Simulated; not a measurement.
# Cu2Eu3Zn2P4Ta3Si6, PBE: a self-consistent calculation at fixed positions

Program: an electronic-structure code (development build), plane waves with its own PAW datasets. The cell is a stack of two films. It was generated, and needn't be a real material.

## Input

Lengths are in Å, energies in eV and positions fractional. Keys for the starting density, mixing and convergence are left out.

```yaml
crystal:
  lattice:
    - [3.911206, -0.060149, 0.012583]
    - [-1.106921, 3.80855, 0.078357]
    - [0.082467, 0.558923, 26.175961]
  atoms:
    - { symbol: Cu, position: [0.344632, 0.949835, 0.397226] }
    - { symbol: Cu, position: [0.696121, 0.606574, 0.225097] }
    - { symbol: Eu, position: [0.006843, 0.252247, 0.310578] }
    - { symbol: Zn, position: [0.32762, 0.924102, 0.037985] }
    - { symbol: Zn, position: [0.665573, 0.598888, 0.586772] }
    - { symbol: Eu, position: [0.054612, 0.280664, 0.478453] }
    - { symbol: Eu, position: [0.018462, 0.275593, 0.13847] }
    - { symbol: P, position: [0.340393, 0.967678, 0.22642] }
    - { symbol: P, position: [0.700479, 0.64234, 0.399307] }
    - { symbol: P, position: [0.343111, 0.909921, 0.559856] }
    - { symbol: P, position: [0.667299, 0.580441, 0.070122] }
    - { symbol: Ta, position: [0.278323, 0.438116, 0.689516] }
    - { symbol: Ta, position: [0.81244, 0.410086, 0.807999] }
    - { symbol: Ta, position: [0.297635, 0.4034, 0.927585] }
    - { symbol: Si, position: [0.824389, 0.903508, 0.725506] }
    - { symbol: Si, position: [0.272987, 0.87689, 0.843509] }
    - { symbol: Si, position: [0.818932, 0.904224, 0.96196] }
    - { symbol: Si, position: [0.820395, 0.909248, 0.654338] }
    - { symbol: Si, position: [0.365613, 0.924027, 0.767646] }
    - { symbol: Si, position: [0.800677, 0.900513, 0.884065] }
kpoints:
  mp_grid: { grid: [5, 5, 1], shift: [0.0, 0.5, 0.0] }
magnetization:
  spin_polarized: false
scf:
  occupations: { method: fermi_dirac }
  lower_state_search: "off"
hamiltonian:
  pseudopotentials: { kind: paw }
  xc: pbe
basis:
  ecutwfc: 420
```

## Result

- Free energy: -82798.7080 eV per cell, -4139.9354 eV per atom (its zero depends on the PAW datasets)
- Energy extrapolated to zero smearing: -82797.2867 eV per cell
- Valence electrons: 196
- k-points at the start of the run: 13
- Spin: not polarised

Electrons near each atom are the smooth valence density's integral over a sphere (radii in Å: Cu 1.40, Eu 1.40, Zn 1.40, P 1.39, Ta 1.40, Si 1.40). The spheres may overlap, only waves up to 11 Å⁻¹ are summed, and the values aren't ionic charges.

| Atom | Electrons |
|---|---|
| Cu 1 | 18.74 |
| Cu 2 | 18.57 |
| Eu 3 | 14.68 |
| Zn 4 | 11.21 |
| Zn 5 | 11.63 |
| Eu 6 | 14.70 |
| Eu 7 | 14.73 |
| P 8 | 4.52 |
| P 9 | 4.65 |
| P 10 | 4.55 |
| P 11 | 4.51 |
| Ta 12 | 11.23 |
| Ta 13 | 11.30 |
| Ta 14 | 11.15 |
| Si 15 | 4.51 |
| Si 16 | 4.37 |
| Si 17 | 3.76 |
| Si 18 | 4.15 |
| Si 19 | 4.31 |
| Si 20 | 4.28 |

Long-wave Fourier components of the smooth valence density, as its integral over the cell times exp(-iG·r), in electrons:

| h k l | d, Å | Re | Im |
|---|---|---|---|
| 0 0 1 | 26.157 | -8.31 | -18.1 |
| 0 0 2 | 13.079 | -9.22 | 6.85 |
| 0 0 3 | 8.719 | -3.62 | -3.55 |
| 0 0 4 | 6.539 | -2.93 | 10.7 |
| 0 0 5 | 5.231 | 11.6 | -7.66 |
| 0 0 6 | 4.360 | -13.7 | -7.87 |
| 0 1 0 | 3.788 | -12.3 | -10.0 |
| 0 1 1 | 3.772 | -8.08 | -9.65 |
| 1 0 0 | 3.739 | 5.86 | -8.41 |
| 0 0 7 | 3.737 | -4.97 | 9.17 |
| 0 1 -1 | 3.727 | -0.60 | 10.9 |
| 1 0 1 | 3.711 | 0.99 | -6.30 |
| 1 0 -1 | 3.691 | -3.03 | 10.5 |
| 0 1 2 | 3.682 | 27.0 | 18.1 |

This state isn't known to be the ground state.
